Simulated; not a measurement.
# PdIBi, r2SCAN: a self-consistent calculation at fixed positions

Program: an electronic-structure code (development build), plane waves with its own PAW datasets. The cell is a known structure type with other elements put in, at an estimated volume. It was generated, and needn't be a real material.

## Input

Lengths are in Å, energies in eV and positions fractional. Keys for the starting density, mixing and convergence are left out.

```yaml
crystal:
  lattice:
    - [4.136246, 0.0, 0.0]
    - [-2.068123, 3.582098, 0.0]
    - [0.0, 0.0, 6.505118]
  atoms:
    - { symbol: Pd, position: [0.6667, 0.3333, 0.4227] }
    - { symbol: I, position: [0.3333, 0.6667, 0.7214] }
    - { symbol: Bi, position: [0.0, 0.0, 0.0] }
kpoints:
  mp_grid: { grid: [5, 5, 3], shift: [0.0, 0.0, 0.5] }
magnetization:
  spin_polarized: false
scf:
  occupations: { method: fermi_dirac }
  lower_state_search: "off"
hamiltonian:
  pseudopotentials: { kind: paw }
  xc: r2scan
basis:
  ecutwfc: 500
```

## Result

- Free energy: -26922.8247 eV per cell, -8974.2749 eV per atom (its zero depends on the PAW datasets)
- Energy extrapolated to zero smearing: -26922.8117 eV per cell
- Valence electrons: 50
- k-points at the start of the run: 24
- Spin: not polarised

Electrons near each atom are the smooth valence density's integral over a sphere (radii in Å: Pd 1.40, I 1.40, Bi 1.40). The spheres may overlap, only waves up to 11 Å⁻¹ are summed, and the values aren't ionic charges.

| Atom | Electrons |
|---|---|
| Pd 1 | 16.96 |
| I 2 | 15.08 |
| Bi 3 | 12.68 |

Long-wave Fourier components of the smooth valence density, as its integral over the cell times exp(-iG·r), in electrons:

| h k l | d, Å | Re | Im |
|---|---|---|---|
| 0 0 1 | 6.505 | -4.39 | 6.97 |
| 0 1 0 | 3.582 | -3.11 | -1.48 |
| 1 0 0 | 3.582 | -3.11 | 1.48 |
| 1 -1 0 | 3.582 | -3.12 | -1.48 |
| 0 0 2 | 3.253 | 5.43 | 6.49 |
| 0 1 1 | 3.138 | 0.67 | 5.35 |
| 0 1 -1 | 3.138 | 28.3 | 9.95 |
| 1 0 1 | 3.138 | 28.3 | -9.95 |
| 1 0 -1 | 3.138 | 0.67 | -5.35 |
| 1 -1 1 | 3.138 | 0.68 | 5.35 |
| 1 -1 -1 | 3.138 | 28.3 | 9.95 |
| 0 1 2 | 2.408 | 16.3 | -13.8 |
| 0 1 -2 | 2.408 | -2.12 | -8.82 |
| 1 0 2 | 2.408 | -2.12 | 8.82 |

This state isn't known to be the ground state.
